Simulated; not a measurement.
# YbBi, PBE +U with spin-orbit coupling: a self-consistent calculation at fixed positions

Program: an electronic-structure code (development build), plane waves with its own PAW datasets. The cell is a known structure type with other elements put in, at an estimated volume. It was generated, and needn't be a real material.

## Input

Lengths are in Å, energies in eV and positions fractional. Keys for the starting density, mixing and convergence are left out.

```yaml
crystal:
  lattice:
    - [0.0, 3.05805806, 3.05805806]
    - [3.05805806, 0.0, 3.05805806]
    - [3.05805806, 3.05805806, 0.0]
  atoms:
    - { symbol: Yb, position: [0.0, 0.0, 0.0], spin: 1, spin_axis: [0.70711, 0.70711, 0.0] }
    - { symbol: Bi, position: [0.5, 0.5, 0.5] }
kpoints:
  mp_grid: { grid: [5, 5, 5], shift: [0.0, 0.0, 0.0] }
magnetization:
  noncollinear: true
  spin_orbit: true
scf:
  occupations: { method: fermi_dirac, width: 0.0397 }
hamiltonian:
  pseudopotentials: { kind: paw_fr }
  xc: pbe
  hubbard:
    projectors: all-electron-ortho-atomic
    sites: [{ species: Yb, l: f, u: 4.06, j: 0.56 }]
basis:
  ecutwfc: 420
```

## Result

- Free energy: -26250.1233 eV per cell, -13125.0617 eV per atom (its zero depends on the PAW datasets)
- Energy extrapolated to zero smearing: -26250.1148 eV per cell
- Valence electrons: 39
- k-points at the start of the run: 27
- Spin: spinor wavefunctions, with every site's spin moment under 0.01 μB

Electrons near each atom are the smooth valence density's integral over a sphere (radii in Å: Yb 1.40, Bi 1.40). The spheres may overlap, only waves up to 11 Å⁻¹ are summed, and the values aren't ionic charges.

| Atom | Electrons |
|---|---|
| Yb 1 | 22.13 |
| Bi 2 | 13.12 |

Eigenvalues of the Hubbard occupation matrices (spin and orbital together):

- Yb 1 4f: 0.97 0.97 0.97 0.97 0.97 0.97 0.98 0.98 1.00 1.00 1.00 1.00 1.00 1.00

Long-wave Fourier components of the smooth valence density, as its integral over the cell times exp(-iG·r), in electrons:

| h k l | d, Å | Re | Im |
|---|---|---|---|
| 0 0 1 | 3.531 | 8.62 | 0.00 |
| 0 1 0 | 3.531 | 8.62 | 0.00 |
| 1 0 0 | 3.531 | 8.62 | 0.00 |
| 1 1 1 | 3.531 | 8.62 | 0.00 |
| 0 1 1 | 3.058 | 24.7 | 0.00 |
| 1 0 1 | 3.058 | 24.7 | 0.00 |
| 1 1 0 | 3.058 | 24.7 | 0.00 |
| 0 1 -1 | 2.162 | 17.9 | 0.00 |
| 1 0 -1 | 2.162 | 17.9 | 0.00 |
| 1 1 2 | 2.162 | 17.9 | 0.00 |
| 1 2 1 | 2.162 | 17.9 | 0.00 |
| 1 -1 0 | 2.162 | 17.9 | 0.00 |
| 2 1 1 | 2.162 | 17.9 | 0.00 |
| 0 1 2 | 1.844 | 7.27 | 0.00 |

A later search on this cell and these settings reached a state 12 meV per atom lower, so the state above isn't the ground state.
